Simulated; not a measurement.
# Ga2Ru2, LDA: a self-consistent calculation at fixed positions

Program: an electronic-structure code (development build), plane waves with its own PAW datasets. The cell is a crystal's, with a point defect. It was generated, and needn't be a real material.

## Input

Lengths are in Å, energies in eV and positions fractional. Keys for the starting density, mixing and convergence are left out.

```yaml
crystal:
  lattice:
    - [6.133041, 0.121068, 0.10026]
    - [0.060534, 3.065733, 0.053601]
    - [0.05013, 0.053601, 3.109698]
  atoms:
    - { symbol: Ga, position: [0.997888, 0.110638, 0.005438] }
    - { symbol: Ru, position: [0.516651, 0.964763, 0.94631] }
    - { symbol: Ga, position: [0.256767, 0.541151, 0.46002] }
    - { symbol: Ru, position: [0.757022, 0.503482, 0.532743] }
kpoints:
  mp_grid: { grid: [3, 6, 6], shift: [0.0, 0.0, 0.0] }
magnetization:
  spin_polarized: false
scf:
  occupations: { method: fermi_dirac }
  lower_state_search: "off"
hamiltonian:
  pseudopotentials: { kind: paw }
  xc: lda
basis:
  ecutwfc: 420
```

## Result

- Free energy: -18929.6886 eV per cell, -4732.4222 eV per atom (its zero depends on the PAW datasets)
- Energy extrapolated to zero smearing: -18929.6162 eV per cell
- Valence electrons: 58
- k-points at the start of the run: 56
- Spin: not polarised

Electrons near each atom are the smooth valence density's integral over a sphere (radii in Å: Ga 1.40, Ru 1.40). The spheres may overlap, only waves up to 11 Å⁻¹ are summed, and the values aren't ionic charges.

| Atom | Electrons |
|---|---|
| Ga 1 | 12.43 |
| Ru 2 | 15.29 |
| Ga 3 | 12.27 |
| Ru 4 | 15.38 |

Long-wave Fourier components of the smooth valence density, as the integral over the cell of the density times exp(-iG·r), in electrons:

| h k l | d, Å | Re | Im |
|---|---|---|---|
| 1 0 0 | 6.127 | -2.14 | 3.96 |
| 0 0 1 | 3.107 | -0.08 | 2.74 |
| 2 0 0 | 3.064 | -0.15 | -0.09 |
| 0 1 0 | 3.063 | -2.08 | -1.17 |
| 1 0 1 | 2.807 | -4.12 | -2.47 |
| 1 1 0 | 2.783 | -0.15 | -7.22 |
| 1 0 -1 | 2.737 | 4.57 | 3.73 |
| 1 -1 0 | 2.698 | -3.81 | 8.03 |
| 0 1 1 | 2.219 | 25.4 | -2.98 |
| 2 0 1 | 2.217 | 27.9 | 0.09 |
| 2 1 0 | 2.209 | 26.2 | -7.81 |
| 2 0 -1 | 2.148 | 26.1 | -4.56 |
| 0 1 -1 | 2.145 | 24.8 | -7.61 |
| 2 -1 0 | 2.125 | 24.6 | 2.98 |

This state isn't known to be the ground state.
